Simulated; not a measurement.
# Rh4Si4Nb4, PBE: a self-consistent calculation at fixed positions

Program: an electronic-structure code (development build), plane waves with its own PAW datasets. The cell matches entry 1522283 of the Crystallography Open Database, at 1.010 times its volume per atom.

## Input

Lengths are in Å, energies in eV and positions fractional. Keys for the starting density, mixing and convergence are left out.

```yaml
crystal:
  lattice:
    - [6.396905, 0.0, 0.0]
    - [0.0, 3.755272, 0.0]
    - [0.0, 0.0, 7.306879]
  atoms:
    - { symbol: Rh, position: [0.1456, 0.25, 0.5617] }
    - { symbol: Rh, position: [0.3544, 0.75, 0.0617] }
    - { symbol: Rh, position: [0.6456, 0.25, 0.9383] }
    - { symbol: Rh, position: [0.8544, 0.75, 0.4383] }
    - { symbol: Si, position: [0.7693, 0.25, 0.6284] }
    - { symbol: Si, position: [0.7307, 0.75, 0.1284] }
    - { symbol: Si, position: [0.2693, 0.25, 0.8716] }
    - { symbol: Si, position: [0.2307, 0.75, 0.3716] }
    - { symbol: Nb, position: [0.0257, 0.25, 0.1735] }
    - { symbol: Nb, position: [0.4743, 0.75, 0.6735] }
    - { symbol: Nb, position: [0.5257, 0.25, 0.3265] }
    - { symbol: Nb, position: [0.9743, 0.75, 0.8265] }
kpoints:
  mp_grid: { grid: [3, 5, 3], shift: [0.5, 0.0, 0.0] }
magnetization:
  spin_polarized: false
scf:
  occupations: { method: fermi_dirac }
  lower_state_search: "off"
hamiltonian:
  pseudopotentials: { kind: paw }
  xc: pbe
basis:
  ecutwfc: 420
```

## Result

- Free energy: -46374.5237 eV per cell, -3864.5436 eV per atom (its zero depends on the PAW datasets)
- Energy extrapolated to zero smearing: -46374.4561 eV per cell
- Valence electrons: 136
- k-points at the start of the run: 12
- Spin: not polarised

Electrons near each atom are the smooth valence density's integral over a sphere (radii in Å: Rh 1.40, Si 1.40, Nb 1.40). The spheres may overlap, only waves up to 11 Å⁻¹ are summed, and the values aren't ionic charges.

| Atom | Electrons |
|---|---|
| Rh 1 | 16.69 |
| Rh 2 | 16.69 |
| Rh 3 | 16.69 |
| Rh 4 | 16.69 |
| Si 5 | 4.10 |
| Si 6 | 4.10 |
| Si 7 | 4.10 |
| Si 8 | 4.10 |
| Nb 9 | 11.34 |
| Nb 10 | 11.34 |
| Nb 11 | 11.34 |
| Nb 12 | 11.34 |

Long-wave Fourier components of the smooth valence density, as its integral over the cell times exp(-iG·r), in electrons:

| h k l | d, Å | Re | Im |
|---|---|---|---|
| 1 0 1 | 4.813 | -14.5 | 0.00 |
| 1 0 -1 | 4.813 | -14.5 | 0.00 |
| 0 0 2 | 3.653 | 16.3 | 0.00 |
| 0 1 1 | 3.340 | -5.01 | 0.00 |
| 0 1 -1 | 3.340 | 5.01 | 0.00 |
| 2 0 0 | 3.199 | 10.8 | 0.00 |
| 1 0 2 | 3.172 | -23.6 | 0.00 |
| 1 0 -2 | 3.172 | 23.6 | 0.00 |
| 1 1 1 | 2.961 | 26.2 | 0.00 |
| 1 1 -1 | 2.961 | 26.2 | 0.00 |
| 1 -1 1 | 2.961 | -26.2 | 0.00 |
| 1 -1 -1 | 2.961 | -26.2 | 0.00 |
| 2 0 1 | 2.930 | 7.25 | 0.00 |
| 2 0 -1 | 2.930 | -7.25 | 0.00 |

This state isn't known to be the ground state.
